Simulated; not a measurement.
# Sb2Ag2Mg2, PBEsol: a self-consistent calculation at fixed positions

Program: an electronic-structure code (development build), plane waves with its own PAW datasets. The cell is strained, with displaced atoms. It was generated, and needn't be a real material. It carries a charge of +1 e.

## Input

Lengths are in Å, energies in eV and positions fractional. Keys for the starting density, mixing and convergence are left out.

```yaml
crystal:
  lattice:
    - [4.462289, 0.003521, -0.122402]
    - [0.003521, 4.442148, -0.094745]
    - [-0.190796, -0.147686, 6.904368]
  atoms:
    - { symbol: Sb, position: [0.26545, 0.324162, 0.743936], spin: 0.1667 }
    - { symbol: Sb, position: [0.711553, 0.765612, 0.270985], spin: 0.1667 }
    - { symbol: Ag, position: [0.74195, 0.237391, 0.014134], spin: 0.1667 }
    - { symbol: Ag, position: [0.226245, 0.7441, 0.99029], spin: 0.1667 }
    - { symbol: Mg, position: [0.213836, 0.237931, 0.340273], spin: 0.1667 }
    - { symbol: Mg, position: [0.729515, 0.730954, 0.666044], spin: 0.1667 }
kpoints:
  mp_grid: { grid: [4, 4, 3], shift: [0.5, 0.5, 0.0] }
magnetization:
  spin_polarized: true
scf:
  occupations: { method: fermi_dirac, width: 0.0209 }
hamiltonian:
  pseudopotentials: { kind: paw }
  xc: pbesol
basis:
  ecutwfc: 420
total_charge: 1.0
```

## Result

- Free energy: -31695.8782 eV per cell, -5282.6464 eV per atom (its zero depends on the PAW datasets)
- Energy extrapolated to zero smearing: -31695.8751 eV per cell
- Valence electrons: 87
- k-points at the start of the run: 24
- Spin: collinear, with every site's spin moment under 0.01 μB

Electrons near each atom are the smooth valence density's integral over a sphere (radii in Å: Sb 1.40, Ag 1.40, Mg 1.40). The spheres may overlap, only waves up to 11 Å⁻¹ are summed, and the values aren't ionic charges.

| Atom | Electrons |
|---|---|
| Sb 1 | 13.16 |
| Sb 2 | 13.08 |
| Ag 3 | 18.00 |
| Ag 4 | 18.08 |
| Mg 5 | 8.70 |
| Mg 6 | 8.75 |

Long-wave Fourier components of the smooth valence density, as the integral over the cell of the density times exp(-iG·r), in electrons:

| h k l | d, Å | Re | Im |
|---|---|---|---|
| 0 0 1 | 6.892 | 23.0 | -0.18 |
| 1 0 0 | 4.457 | -1.53 | 0.03 |
| 0 1 0 | 4.439 | -3.74 | 1.17 |
| 1 0 -1 | 3.840 | -8.55 | 0.02 |
| 0 1 -1 | 3.807 | -3.69 | 6.54 |
| 0 1 1 | 3.662 | 5.02 | -7.72 |
| 1 0 1 | 3.652 | 10.8 | -1.29 |
| 0 0 2 | 3.446 | 1.14 | 1.33 |
| 1 -1 0 | 3.146 | 5.56 | 6.45 |
| 1 1 0 | 3.145 | -4.94 | 3.77 |
| 1 1 -1 | 2.939 | 39.0 | 5.27 |
| 1 -1 -1 | 2.871 | -33.4 | -2.62 |
| 1 -1 1 | 2.852 | -31.9 | -1.53 |
| 1 0 -2 | 2.802 | -9.01 | -2.07 |

This state isn't known to be the ground state.
